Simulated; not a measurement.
# Tb4Ga4Ge4, PBE: a self-consistent calculation at fixed positions

Program: an electronic-structure code (development build), plane waves with its own PAW datasets. The cell is a known structure type with other elements put in, then strained and with its atoms displaced. It was generated, and needn't be a real material.

## Input

Lengths are in Å, energies in eV and positions fractional. Keys for the starting density, mixing and convergence are left out.

```yaml
crystal:
  lattice:
    - [4.328031, -0.063826, -0.009709]
    - [-2.219291, 3.792198, 0.013227]
    - [-0.039791, 0.039619, 17.62901]
  atoms:
    - { symbol: Tb, position: [0.0421, 0.038468, 0.250256] }
    - { symbol: Tb, position: [0.008483, 0.98696, 0.74608] }
    - { symbol: Ga, position: [0.298115, 0.653184, 0.143082] }
    - { symbol: Ga, position: [0.685119, 0.335419, 0.641017] }
    - { symbol: Ga, position: [0.303098, 0.641455, 0.355956] }
    - { symbol: Ga, position: [0.697918, 0.356112, 0.844696] }
    - { symbol: Ge, position: [0.347689, 0.670907, 0.617198] }
    - { symbol: Ge, position: [0.689919, 0.356326, 0.113676] }
    - { symbol: Ge, position: [0.339702, 0.660586, 0.886091] }
    - { symbol: Ge, position: [0.662636, 0.317158, 0.388144] }
    - { symbol: Tb, position: [0.995478, 0.967663, 0.995587] }
    - { symbol: Tb, position: [0.00518, 0.959489, 0.504833] }
kpoints:
  mp_grid: { grid: [5, 5, 1], shift: [0.0, 0.0, 0.5] }
magnetization:
  spin_polarized: false
scf:
  occupations: { method: fermi_dirac }
  lower_state_search: "off"
hamiltonian:
  pseudopotentials: { kind: paw }
  xc: pbe
basis:
  ecutwfc: 420
```

## Result

- Free energy: -72073.9576 eV per cell, -6006.1631 eV per atom (its zero depends on the PAW datasets)
- Energy extrapolated to zero smearing: -72072.2346 eV per cell
- Valence electrons: 184
- k-points at the start of the run: 13
- Spin: not polarised

Electrons near each atom are the smooth valence density's integral over a sphere (radii in Å: Tb 1.40, Ga 1.40, Ge 1.40). The spheres may overlap, only waves up to 11 Å⁻¹ are summed, and the values aren't ionic charges.

| Atom | Electrons |
|---|---|
| Tb 1 | 16.80 |
| Tb 2 | 16.82 |
| Ga 3 | 12.11 |
| Ga 4 | 12.13 |
| Ga 5 | 12.09 |
| Ga 6 | 12.09 |
| Ge 7 | 13.04 |
| Ge 8 | 13.01 |
| Ge 9 | 12.96 |
| Ge 10 | 12.98 |
| Tb 11 | 16.81 |
| Tb 12 | 16.81 |

Long-wave Fourier components of the smooth valence density, as its integral over the cell times exp(-iG·r), in electrons:

| h k l | d, Å | Re | Im |
|---|---|---|---|
| 0 0 1 | 17.629 | -1.26 | 1.87 |
| 0 0 2 | 8.814 | -5.62 | -1.69 |
| 0 0 3 | 5.876 | 0.58 | 0.21 |
| 0 0 4 | 4.407 | -22.9 | -0.82 |
| 1 -1 0 | 3.799 | 8.94 | -7.27 |
| 0 1 0 | 3.759 | 6.86 | 3.83 |
| 1 -1 -1 | 3.718 | -2.55 | -0.21 |
| 1 -1 1 | 3.709 | 3.93 | 3.28 |
| 1 0 0 | 3.703 | 17.7 | -3.34 |
| 0 1 1 | 3.680 | -5.16 | 3.13 |
| 0 1 -1 | 3.673 | 0.56 | 0.16 |
| 1 0 -1 | 3.625 | 10.5 | 1.75 |
| 1 0 1 | 3.623 | -6.34 | -0.88 |
| 0 0 5 | 3.526 | 2.11 | 2.17 |

This state isn't known to be the ground state.
